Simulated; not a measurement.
# Tb8Tl4, PBE: a self-consistent calculation at fixed positions

Program: an electronic-structure code (development build), plane waves with its own PAW datasets. The cell matches entry 1540876 of the Crystallography Open Database, at 1.013 times its volume per atom.

## Input

Lengths are in Å, energies in eV and positions fractional. Keys for the starting density, mixing and convergence are left out.

```yaml
crystal:
  lattice:
    - [5.38486944, 0.0, 6.69141833]
    - [-2.69243472, 4.66343552, 0.0]
    - [5.38486944, 0.0, -6.69141833]
  atoms:
    - { symbol: Tb, position: [0.04165, 0.6667, 0.29165], spin: 6.0 }
    - { symbol: Tb, position: [0.54165, 0.6667, 0.79165], spin: 6.0 }
    - { symbol: Tb, position: [0.4583, 0.3333, 0.2083], spin: 6.0 }
    - { symbol: Tb, position: [0.9583, 0.3333, 0.7083], spin: 6.0 }
    - { symbol: Tl, position: [0.29165, 0.6667, 0.04165] }
    - { symbol: Tl, position: [0.79165, 0.6667, 0.54165] }
    - { symbol: Tl, position: [0.2083, 0.3333, 0.4583] }
    - { symbol: Tl, position: [0.7083, 0.3333, 0.9583] }
    - { symbol: Tb, position: [0.0, 0.0, 0.0], spin: 6.0 }
    - { symbol: Tb, position: [0.5, 0.0, 0.5], spin: 6.0 }
    - { symbol: Tb, position: [0.25, 0.0, 0.75], spin: 6.0 }
    - { symbol: Tb, position: [0.75, 0.0, 0.25], spin: 6.0 }
kpoints:
  mp_grid: { grid: [3, 4, 3], shift: [0.5, 0.0, 0.5] }
magnetization:
  spin_polarized: true
scf:
  occupations: { method: fermi_dirac }
hamiltonian:
  pseudopotentials: { kind: paw }
  xc: pbe
basis:
  ecutwfc: 420
```

## Result

- Free energy: -125330.3162 eV per cell, -10444.1930 eV per atom (its zero depends on the PAW datasets)
- Energy extrapolated to zero smearing: -125329.4517 eV per cell
- Valence electrons: 204
- k-points at the start of the run: 19 (the crystal's symmetry wasn't imposed)
- Spin: collinear

Electrons near each atom are the smooth valence density's integral over a sphere (radii in Å: Tb 1.40, Tl 1.40). The spheres may overlap, only waves up to 11 Å⁻¹ are summed, and the values aren't ionic charges. The spin moments are the program's own, from other spheres that don't overlap.

| Atom | Electrons | Spin moment, μB |
|---|---|---|
| Tb 1 | 16.78 | 5.83 |
| Tb 2 | 16.78 | 5.83 |
| Tb 3 | 16.78 | 5.83 |
| Tb 4 | 16.78 | 5.83 |
| Tl 5 | 11.46 | -0.02 |
| Tl 6 | 11.46 | -0.02 |
| Tl 7 | 11.46 | -0.02 |
| Tl 8 | 11.46 | -0.02 |
| Tb 9 | 16.77 | 5.88 |
| Tb 10 | 16.77 | 5.88 |
| Tb 11 | 16.77 | 5.88 |
| Tb 12 | 16.77 | 5.88 |

Long-wave Fourier components of the smooth valence density, as its integral over the cell times exp(-iG·r), in electrons:

| h k l | d, Å | Re | Im |
|---|---|---|---|
| 0 1 0 | 4.663 | 10.2 | 0.00 |
| 1 0 1 | 4.663 | 10.1 | -0.02 |
| 1 -1 1 | 4.663 | 10.1 | -0.02 |
| 1 1 -1 | 3.826 | -16.8 | 0.00 |
| 1 -1 -1 | 3.826 | 16.8 | 0.00 |
| 0 0 2 | 3.826 | -16.8 | -0.01 |
| 0 1 -2 | 3.826 | 16.8 | -0.01 |
| 2 0 0 | 3.826 | 16.7 | 0.01 |
| 2 -1 0 | 3.826 | -16.7 | -0.01 |
| 2 0 -2 | 3.346 | -31.2 | 0.00 |
| 2 1 -2 | 2.719 | 75.9 | 0.00 |
| 2 -1 -2 | 2.719 | 75.9 | 0.00 |
| 1 0 -3 | 2.719 | 75.9 | -0.01 |
| 1 1 -3 | 2.719 | 75.9 | -0.01 |

This state isn't known to be the ground state. An open f shell has many self-consistent states, and a run often ends in a higher one.
